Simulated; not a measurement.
# RbZn4As3, r2SCAN: a self-consistent calculation at fixed positions

Program: an electronic-structure code (development build), plane waves with its own PAW datasets. The cell is a known structure type with other elements put in, at an estimated volume. It was generated, and needn't be a real material.

## Input

Lengths are in Å, energies in eV and positions fractional. Keys for the starting density, mixing and convergence are left out.

```yaml
crystal:
  lattice:
    - [4.162697, 0.0, 0.0]
    - [0.0, 4.162697, 0.0]
    - [0.0, 0.0, 10.530013]
  atoms:
    - { symbol: Rb, position: [0.0, 0.0, 0.5] }
    - { symbol: Zn, position: [0.0, 0.5, 0.15487] }
    - { symbol: Zn, position: [0.5, 0.0, 0.15487] }
    - { symbol: Zn, position: [0.0, 0.5, 0.84513] }
    - { symbol: Zn, position: [0.5, 0.0, 0.84513] }
    - { symbol: As, position: [0.5, 0.5, 0.28373] }
    - { symbol: As, position: [0.5, 0.5, 0.71627] }
    - { symbol: As, position: [0.0, 0.0, 0.0] }
kpoints:
  mp_grid: { grid: [4, 4, 2], shift: [0.0, 0.0, 0.0] }
magnetization:
  spin_polarized: false
scf:
  occupations: { method: fermi_dirac }
  lower_state_search: "off"
hamiltonian:
  pseudopotentials: { kind: paw }
  xc: r2scan
basis:
  ecutwfc: 500
```

## Result

- Free energy: -31177.3633 eV per cell, -3897.1704 eV per atom (its zero depends on the PAW datasets)
- Energy extrapolated to zero smearing: -31177.3515 eV per cell
- Valence electrons: 102
- k-points at the start of the run: 12
- Spin: not polarised

Electrons near each atom are the smooth valence density's integral over a sphere (radii in Å: Rb 1.40, Zn 1.40, As 1.40). The spheres may overlap, only waves up to 11 Å⁻¹ are summed, and the values aren't ionic charges.

| Atom | Electrons |
|---|---|
| Rb 1 | 7.49 |
| Zn 2 | 11.30 |
| Zn 3 | 11.30 |
| Zn 4 | 11.30 |
| Zn 5 | 11.30 |
| As 6 | 14.28 |
| As 7 | 14.28 |
| As 8 | 14.36 |

Long-wave Fourier components of the smooth valence density, as its integral over the cell times exp(-iG·r), in electrons:

| h k l | d, Å | Re | Im |
|---|---|---|---|
| 0 0 1 | 10.530 | 26.1 | 0.00 |
| 0 0 2 | 5.265 | -19.5 | 0.00 |
| 0 1 0 | 4.163 | -6.47 | 0.00 |
| 1 0 0 | 4.163 | -6.47 | 0.00 |
| 0 1 1 | 3.871 | 11.2 | 0.00 |
| 0 1 -1 | 3.871 | 11.2 | 0.00 |
| 1 0 1 | 3.871 | 11.2 | 0.00 |
| 1 0 -1 | 3.871 | 11.2 | 0.00 |
| 0 0 3 | 3.510 | -16.1 | 0.00 |
| 0 1 2 | 3.265 | 34.7 | 0.00 |
| 0 1 -2 | 3.265 | 34.7 | 0.00 |
| 1 0 2 | 3.265 | 34.7 | 0.00 |
| 1 0 -2 | 3.265 | 34.7 | 0.00 |
| 1 1 0 | 2.943 | 0.71 | 0.00 |

This state isn't known to be the ground state.
